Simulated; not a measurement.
# BeCu, a composed functional: a self-consistent calculation at fixed positions

Program: an electronic-structure code (development build), plane waves with its own PAW datasets. The cell is disordered. It was generated, and needn't be a real material.

## Input

Lengths are in Å, energies in eV and positions fractional. Keys for the starting density, mixing and convergence are left out.

```yaml
crystal:
  lattice:
    - [3.029981, 0.67838, 0.050105]
    - [-0.159475, 2.202883, -0.2319]
    - [0.521719, -0.44352, 3.217257]
  atoms:
    - { symbol: Be, position: [0.212715, 0.90445, 0.873908] }
    - { symbol: Cu, position: [0.798522, 0.678412, 0.386448] }
kpoints:
  mp_grid: { grid: [6, 8, 6], shift: [0.0, 0.0, 0.5] }
magnetization:
  spin_polarized: false
scf:
  occupations: { method: fermi_dirac }
  lower_state_search: "off"
hamiltonian:
  pseudopotentials: { kind: paw }
  xc:
    exchange: { pbe: { weight: 1.0, kappa: 0.859, mu: 0.229 } }
    correlation: lyp
basis:
  ecutwfc: 420
```

## Result

- Free energy: -6722.0263 eV per cell, -3361.0132 eV per atom (its zero depends on the PAW datasets)
- Energy extrapolated to zero smearing: -6722.0168 eV per cell
- Valence electrons: 21
- k-points at the start of the run: 144
- Spin: not polarised

Electrons near each atom are the smooth valence density's integral over a sphere (radii in Å: Be 1.31, Cu 1.40). The spheres may overlap, only waves up to 11 Å⁻¹ are summed, and the values aren't ionic charges.

| Atom | Electrons |
|---|---|
| Be 1 | 2.19 |
| Cu 2 | 19.01 |

Long-wave Fourier components of the smooth valence density, as the integral over the cell of the density times exp(-iG·r), in electrons:

| h k l | d, Å | Re | Im |
|---|---|---|---|
| 0 0 1 | 3.132 | -10.8 | -9.24 |
| 1 0 0 | 3.020 | 4.57 | 13.3 |
| 1 0 1 | 2.407 | 5.39 | -12.0 |
| 0 1 0 | 2.114 | -5.09 | 10.7 |
| 0 1 -1 | 2.028 | -2.95 | -11.1 |
| 1 0 -1 | 1.998 | -9.61 | -5.93 |
| 1 1 0 | 1.908 | -10.8 | -1.54 |
| 1 1 -1 | 1.733 | 8.42 | -5.31 |
| 1 -1 1 | 1.638 | -9.45 | 0.43 |
| 1 -1 0 | 1.597 | 6.73 | -6.25 |
| 0 0 2 | 1.566 | 1.30 | 8.85 |
| 0 1 1 | 1.565 | 8.22 | -3.66 |
| 1 1 1 | 1.543 | 5.74 | 6.70 |
| 2 0 0 | 1.510 | -7.01 | 4.96 |

This state isn't known to be the ground state.
